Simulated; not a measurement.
# AgZn2Au, a composed functional: a self-consistent calculation at fixed positions

Program: an electronic-structure code (development build), plane waves with its own PAW datasets. The cell is a known structure type with other elements put in, then strained and with its atoms displaced. It was generated, and needn't be a real material.

## Input

Lengths are in Å, energies in eV and positions fractional. Keys for the starting density, mixing and convergence are left out.

```yaml
crystal:
  lattice:
    - [-0.046794, 2.966443, 3.01423]
    - [2.994114, -0.053643, 3.021079]
    - [2.997652, 2.97683, -0.057181]
  atoms:
    - { symbol: Ag, position: [0.968676, 0.996939, 0.050781] }
    - { symbol: Zn, position: [0.221779, 0.306205, 0.253249] }
    - { symbol: Zn, position: [0.784772, 0.784898, 0.725124] }
    - { symbol: Au, position: [0.460343, 0.489746, 0.583063] }
kpoints:
  mp_grid: { grid: [5, 5, 5], shift: [0.5, 0.5, 0.0] }
magnetization:
  spin_polarized: false
scf:
  occupations: { method: cold, width: 0.0406 }
  lower_state_search: "off"
hamiltonian:
  pseudopotentials: { kind: paw }
  xc: { exchange: r2scan, correlation: pbesol }
basis:
  ecutwfc: 500
```

## Result

- Free energy: -27450.7211 eV per cell, -6862.6803 eV per atom (its zero depends on the PAW datasets)
- Energy extrapolated to zero smearing: -27450.7209 eV per cell
- Valence electrons: 62
- k-points at the start of the run: 63
- Spin: not polarised

Electrons near each atom are the smooth valence density's integral over a sphere (radii in Å: Ag 1.40, Zn 1.40, Au 1.40). The spheres may overlap, only waves up to 11 Å⁻¹ are summed, and the values aren't ionic charges.

| Atom | Electrons |
|---|---|
| Ag 1 | 18.44 |
| Zn 2 | 11.74 |
| Zn 3 | 11.80 |
| Au 4 | 18.24 |

Long-wave Fourier components of the smooth valence density, as its integral over the cell times exp(-iG·r), in electrons:

| h k l | d, Å | Re | Im |
|---|---|---|---|
| 0 0 1 | 3.515 | 0.16 | 2.12 |
| 0 1 0 | 3.510 | -0.42 | -0.23 |
| 1 0 0 | 3.499 | 4.46 | -0.62 |
| 1 1 1 | 3.428 | 0.20 | 1.47 |
| 1 1 0 | 3.045 | 7.67 | 11.6 |
| 0 1 1 | 3.019 | 6.37 | -5.37 |
| 1 0 1 | 2.998 | 7.07 | -5.54 |
| 1 0 -1 | 2.162 | 26.7 | 8.94 |
| 0 1 -1 | 2.160 | 28.0 | 2.74 |
| 1 -1 0 | 2.143 | 29.3 | 6.48 |
| 1 2 1 | 2.126 | 28.3 | -8.59 |
| 2 1 1 | 2.114 | 29.2 | -2.17 |
| 1 1 2 | 2.112 | 27.0 | -11.1 |
| 1 1 -1 | 1.849 | 4.76 | -1.68 |

This state isn't known to be the ground state.
